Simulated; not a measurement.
# Hg2Pr2Cs2Se6, PBE: a self-consistent calculation at fixed positions

Program: an electronic-structure code (development build), plane waves with its own PAW datasets. The cell is strained, with displaced atoms. It was generated, and needn't be a real material.

## Input

Lengths are in Å, energies in eV and positions fractional. Keys for the starting density, mixing and convergence are left out.

```yaml
crystal:
  lattice:
    - [4.325497, 0.011612, -0.007516]
    - [2.141684, -7.703351, -0.043283]
    - [0.019478, -0.056469, -11.116087]
  atoms:
    - { symbol: Hg, position: [0.468007, 0.082942, 0.738973] }
    - { symbol: Hg, position: [0.591335, 0.884831, 0.255118] }
    - { symbol: Pr, position: [0.027482, 0.010384, 0.999312] }
    - { symbol: Pr, position: [0.008953, 0.997734, 0.498216] }
    - { symbol: Cs, position: [0.742785, 0.530004, 0.760505] }
    - { symbol: Cs, position: [0.209912, 0.497746, 0.246836] }
    - { symbol: Se, position: [0.370918, 0.248771, 0.952328] }
    - { symbol: Se, position: [0.595108, 0.768489, 0.450678] }
    - { symbol: Se, position: [0.618657, 0.744986, 0.041337] }
    - { symbol: Se, position: [0.388632, 0.250751, 0.551376] }
    - { symbol: Se, position: [0.053736, 0.870414, 0.745263] }
    - { symbol: Se, position: [0.904087, 0.137272, 0.251922] }
kpoints:
  mp_grid: { grid: [4, 3, 2], shift: [0.0, 0.0, 0.0] }
magnetization:
  spin_polarized: false
scf:
  occupations: { method: fermi_dirac }
  lower_state_search: "off"
hamiltonian:
  pseudopotentials: { kind: paw }
  xc: pbe
basis:
  ecutwfc: 420
```

## Result

- Free energy: -85664.7135 eV per cell, -7138.7261 eV per atom (its zero depends on the PAW datasets)
- Energy extrapolated to zero smearing: -85664.1889 eV per cell
- Valence electrons: 180
- k-points at the start of the run: 14
- Spin: not polarised

Electrons near each atom are the smooth valence density's integral over a sphere (radii in Å: Hg 1.40, Pr 1.40, Cs 1.40, Se 1.40). The spheres may overlap, only waves up to 11 Å⁻¹ are summed, and the values aren't ionic charges.

| Atom | Electrons |
|---|---|
| Hg 1 | 18.70 |
| Hg 2 | 18.73 |
| Pr 3 | 10.42 |
| Pr 4 | 10.44 |
| Cs 5 | 6.70 |
| Cs 6 | 6.71 |
| Se 7 | 15.06 |
| Se 8 | 15.25 |
| Se 9 | 15.03 |
| Se 10 | 15.12 |
| Se 11 | 15.10 |
| Se 12 | 15.04 |

Long-wave Fourier components of the smooth valence density, as its integral over the cell times exp(-iG·r), in electrons:

| h k l | d, Å | Re | Im |
|---|---|---|---|
| 0 0 1 | 11.116 | -1.55 | 0.64 |
| 0 1 0 | 7.709 | 58.7 | 3.08 |
| 0 1 1 | 6.365 | 10.2 | 1.76 |
| 0 1 -1 | 6.304 | -19.0 | -2.70 |
| 0 0 2 | 5.558 | -8.33 | -0.25 |
| 0 1 2 | 4.530 | -17.6 | -3.35 |
| 0 1 -2 | 4.487 | -12.3 | -2.41 |
| 1 0 0 | 4.170 | -27.3 | 4.95 |
| 1 1 0 | 4.159 | -26.7 | 2.01 |
| 1 0 1 | 3.906 | 25.7 | -2.22 |
| 1 0 -1 | 3.904 | -20.5 | 1.77 |
| 1 1 1 | 3.903 | -18.6 | -3.71 |
| 1 1 -1 | 3.887 | 17.4 | -2.60 |
| 0 2 0 | 3.854 | -19.7 | 1.73 |

This state isn't known to be the ground state.
